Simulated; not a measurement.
# NdNi5, r2SCAN +U: a self-consistent calculation at fixed positions

Program: an electronic-structure code (development build), plane waves with its own PAW datasets. The cell is a known structure type with other elements put in, then strained and with its atoms displaced. It was generated, and needn't be a real material.

## Input

Lengths are in Å, energies in eV and positions fractional. Keys for the starting density, mixing and convergence are left out.

```yaml
crystal:
  lattice:
    - [2.45364, 4.093587, -0.038066]
    - [-2.605995, 4.18155, -0.01824]
    - [-0.016256, -0.026655, 3.936508]
  atoms:
    - { symbol: Nd, position: [0.012237, 0.996125, 0.964783] }
    - { symbol: Ni, position: [0.480653, 0.492201, 0.49812] }
    - { symbol: Ni, position: [0.531915, 0.94367, 0.463549] }
    - { symbol: Ni, position: [0.98106, 0.518564, 0.475675] }
    - { symbol: Ni, position: [0.340881, 0.337197, 0.015147] }
    - { symbol: Ni, position: [0.643683, 0.695741, 0.96045] }
kpoints:
  mp_grid: { grid: [4, 4, 5], shift: [0.5, 0.0, 0.5] }
magnetization:
  spin_polarized: false
scf:
  occupations: { method: fermi_dirac }
hamiltonian:
  pseudopotentials: { kind: paw }
  xc: r2scan
  hubbard:
    projectors: all-electron-ortho-atomic
    sites:
      - { species: Nd, l: f, u_eff: 3.99 }
      - { species: Ni, l: d, u_eff: 5.31 }
basis:
  ecutwfc: 500
```

## Result

- Free energy: -36555.5724 eV per cell, -6092.5954 eV per atom (its zero depends on the PAW datasets)
- Energy extrapolated to zero smearing: -36555.4291 eV per cell
- Valence electrons: 104
- k-points at the start of the run: 40
- Spin: not polarised

Electrons near each atom are the smooth valence density's integral over a sphere (radii in Å: Nd 1.40, Ni 1.38). The spheres may overlap, only waves up to 11 Å⁻¹ are summed, and the values aren't ionic charges.

| Atom | Electrons |
|---|---|
| Nd 1 | 11.57 |
| Ni 2 | 18.02 |
| Ni 3 | 18.06 |
| Ni 4 | 17.98 |
| Ni 5 | 17.93 |
| Ni 6 | 18.09 |

Eigenvalues of the Hubbard occupation matrices (for one spin):

- Nd 1 4f: 0.01 0.01 0.01 0.01 0.01 0.58 0.99
- Ni 2 3d: 0.83 0.89 0.91 0.93 0.95
- Ni 3 3d: 0.86 0.88 0.92 0.92 0.95
- Ni 4 3d: 0.84 0.89 0.91 0.93 0.95
- Ni 5 3d: 0.87 0.89 0.92 0.93 0.93
- Ni 6 3d: 0.86 0.89 0.91 0.93 0.94

Long-wave Fourier components of the smooth valence density, as the integral over the cell of the density times exp(-iG·r), in electrons:

| h k l | d, Å | Re | Im |
|---|---|---|---|
| 0 1 0 | 4.385 | -20.7 | 8.14 |
| 1 0 0 | 4.247 | -24.3 | 1.47 |
| 1 1 0 | 4.135 | -21.6 | 0.59 |
| 0 0 1 | 3.936 | -6.73 | -1.76 |
| 0 1 -1 | 2.929 | 12.2 | -4.74 |
| 0 1 1 | 2.929 | 6.23 | -4.21 |
| 1 0 -1 | 2.908 | 6.50 | -5.21 |
| 1 1 -1 | 2.871 | 2.60 | -4.61 |
| 1 0 1 | 2.867 | 0.90 | -2.95 |
| 1 1 1 | 2.832 | 9.62 | 5.44 |
| 1 -1 0 | 2.529 | 19.0 | 7.80 |
| 1 2 0 | 2.458 | 18.5 | -14.1 |
| 2 1 0 | 2.385 | 16.9 | -6.24 |
| 0 2 0 | 2.192 | 20.8 | 9.02 |

This state isn't known to be the ground state. Spin polarisation was switched off, and a magnetic state may lie much lower.
